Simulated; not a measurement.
# Hg2Cl8PdCs2, a composed functional: a self-consistent calculation at fixed positions

Program: an electronic-structure code (development build), plane waves with its own PAW datasets. The cell is a known structure type with other elements put in, at an estimated volume. It was generated, and needn't be a real material.

## Input

Lengths are in Å, energies in eV and positions fractional. Keys for the starting density, mixing and convergence are left out.

```yaml
crystal:
  lattice:
    - [5.705373, 3.398236, 0.0]
    - [5.705373, -3.398236, 0.0]
    - [3.346041, 0.0, -9.213177]
  atoms:
    - { symbol: Hg, position: [0.1336, 0.1336, 0.6018] }
    - { symbol: Hg, position: [0.8664, 0.8664, 0.3982] }
    - { symbol: Cl, position: [0.9191, 0.9191, 0.691] }
    - { symbol: Cl, position: [0.0809, 0.0809, 0.309] }
    - { symbol: Cl, position: [0.8981, 0.3693, 0.865] }
    - { symbol: Cl, position: [0.6307, 0.1019, 0.135] }
    - { symbol: Cl, position: [0.1019, 0.6307, 0.135] }
    - { symbol: Cl, position: [0.3693, 0.8981, 0.865] }
    - { symbol: Pd, position: [0.0, 0.0, 0.0] }
    - { symbol: Cs, position: [0.3732, 0.3732, 0.8335] }
    - { symbol: Cs, position: [0.6268, 0.6268, 0.1665] }
    - { symbol: Cl, position: [0.3472, 0.3472, 0.499] }
    - { symbol: Cl, position: [0.6528, 0.6528, 0.501] }
kpoints:
  mp_grid: { grid: [3, 3, 2], shift: [0.5, 0.5, 0.5] }
magnetization:
  spin_polarized: false
scf:
  occupations: { method: fermi_dirac }
  lower_state_search: "off"
hamiltonian:
  pseudopotentials: { kind: paw }
  xc: { exchange: r2scan, correlation: pbe }
basis:
  ecutwfc: 500
```

## Result

- Free energy: -54693.6082 eV per cell, -4207.2006 eV per atom (its zero depends on the PAW datasets)
- Energy extrapolated to zero smearing: -54693.6081 eV per cell
- Valence electrons: 132
- k-points at the start of the run: 6
- Spin: not polarised

Electrons near each atom are the smooth valence density's integral over a sphere (radii in Å: Hg 1.40, Cl 1.28, Pd 1.40, Cs 1.40). The spheres may overlap, only waves up to 11 Å⁻¹ are summed, and the values aren't ionic charges.

| Atom | Electrons |
|---|---|
| Hg 1 | 18.57 |
| Hg 2 | 18.57 |
| Cl 3 | 6.28 |
| Cl 4 | 6.28 |
| Cl 5 | 6.31 |
| Cl 6 | 6.31 |
| Cl 7 | 6.31 |
| Cl 8 | 6.31 |
| Pd 9 | 17.45 |
| Cs 10 | 6.73 |
| Cs 11 | 6.73 |
| Cl 12 | 6.28 |
| Cl 13 | 6.28 |

Long-wave Fourier components of the smooth valence density, as its integral over the cell times exp(-iG·r), in electrons:

| h k l | d, Å | Re | Im |
|---|---|---|---|
| 0 0 1 | 9.213 | -5.71 | 0.00 |
| 0 1 0 | 5.741 | 34.6 | 0.00 |
| 1 0 0 | 5.741 | 34.6 | 0.00 |
| 1 1 1 | 5.527 | 36.0 | 0.00 |
| 1 1 0 | 5.363 | 11.1 | 0.00 |
| 0 1 1 | 5.329 | 15.4 | 0.00 |
| 1 0 1 | 5.329 | 15.4 | 0.00 |
| 0 0 2 | 4.607 | 18.5 | 0.00 |
| 0 1 -1 | 4.516 | -19.7 | 0.00 |
| 1 0 -1 | 4.516 | -19.7 | 0.00 |
| 1 1 2 | 4.293 | -6.38 | 0.00 |
| 1 1 -1 | 4.070 | 0.04 | 0.00 |
| 0 1 2 | 3.964 | 0.02 | 0.00 |
| 1 0 2 | 3.964 | 0.02 | 0.00 |

This state isn't known to be the ground state.
